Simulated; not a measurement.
# Dy3LaPb2Pd4, PBE: a self-consistent calculation at fixed positions

Program: an electronic-structure code (development build), plane waves with its own PAW datasets. The cell is a crystal's, with a point defect. It was generated, and needn't be a real material.

## Input

Lengths are in Å, energies in eV and positions fractional. Keys for the starting density, mixing and convergence are left out.

```yaml
crystal:
  lattice:
    - [7.635094, -0.026629, 0.043255]
    - [-0.026629, 7.732107, 0.050721]
    - [0.02041, 0.023933, 3.653693]
  atoms:
    - { symbol: Dy, position: [0.190433, 0.688005, 0.473343] }
    - { symbol: Dy, position: [0.319663, 0.174607, 0.501537] }
    - { symbol: La, position: [0.81498, 0.324892, 0.418324] }
    - { symbol: Dy, position: [0.66915, 0.819327, 0.535943] }
    - { symbol: Pb, position: [0.008452, 0.9773, 0.998248] }
    - { symbol: Pb, position: [0.511428, 0.497018, 0.022217] }
    - { symbol: Pd, position: [0.405943, 0.904218, 0.010295] }
    - { symbol: Pd, position: [0.129835, 0.36095, 0.964652] }
    - { symbol: Pd, position: [0.616448, 0.122364, 0.971684] }
    - { symbol: Pd, position: [0.88078, 0.64367, 0.015466] }
kpoints:
  mp_grid: { grid: [3, 3, 5], shift: [0.0, 0.0, 0.0] }
magnetization:
  spin_polarized: false
scf:
  occupations: { method: fermi_dirac }
  lower_state_search: "off"
hamiltonian:
  pseudopotentials: { kind: paw }
  xc: pbe
basis:
  ecutwfc: 420
```

## Result

- Free energy: -89765.7756 eV per cell, -8976.5776 eV per atom (its zero depends on the PAW datasets)
- Energy extrapolated to zero smearing: -89764.6071 eV per cell
- Valence electrons: 171
- k-points at the start of the run: 23
- Spin: not polarised

Electrons near each atom are the smooth valence density's integral over a sphere (radii in Å: Dy 1.40, La 1.40, Pb 1.40, Pd 1.40). The spheres may overlap, only waves up to 11 Å⁻¹ are summed, and the values aren't ionic charges.

| Atom | Electrons |
|---|---|
| Dy 1 | 17.95 |
| Dy 2 | 18.07 |
| La 3 | 8.40 |
| Dy 4 | 18.07 |
| Pb 5 | 12.16 |
| Pb 6 | 12.18 |
| Pd 7 | 17.62 |
| Pd 8 | 17.39 |
| Pd 9 | 17.63 |
| Pd 10 | 17.44 |

Long-wave Fourier components of the smooth valence density, as its integral over the cell times exp(-iG·r), in electrons:

| h k l | d, Å | Re | Im |
|---|---|---|---|
| 0 1 0 | 7.731 | 9.55 | 8.73 |
| 1 0 0 | 7.635 | -8.95 | -7.89 |
| 1 -1 0 | 5.452 | -10.3 | -3.60 |
| 1 1 0 | 5.413 | -32.0 | 6.82 |
| 0 2 0 | 3.866 | -14.0 | -4.16 |
| 2 0 0 | 3.817 | -6.57 | -10.4 |
| 0 0 1 | 3.653 | 23.6 | 0.30 |
| 1 -2 0 | 3.459 | -6.17 | 4.68 |
| 1 2 0 | 3.439 | -4.31 | 2.34 |
| 2 -1 0 | 3.432 | 6.50 | 3.97 |
| 2 1 0 | 3.413 | -0.23 | 2.17 |
| 0 1 1 | 3.320 | 1.21 | -4.28 |
| 1 0 1 | 3.310 | 2.19 | 8.42 |
| 0 1 -1 | 3.286 | -3.70 | -13.0 |

This state isn't known to be the ground state.
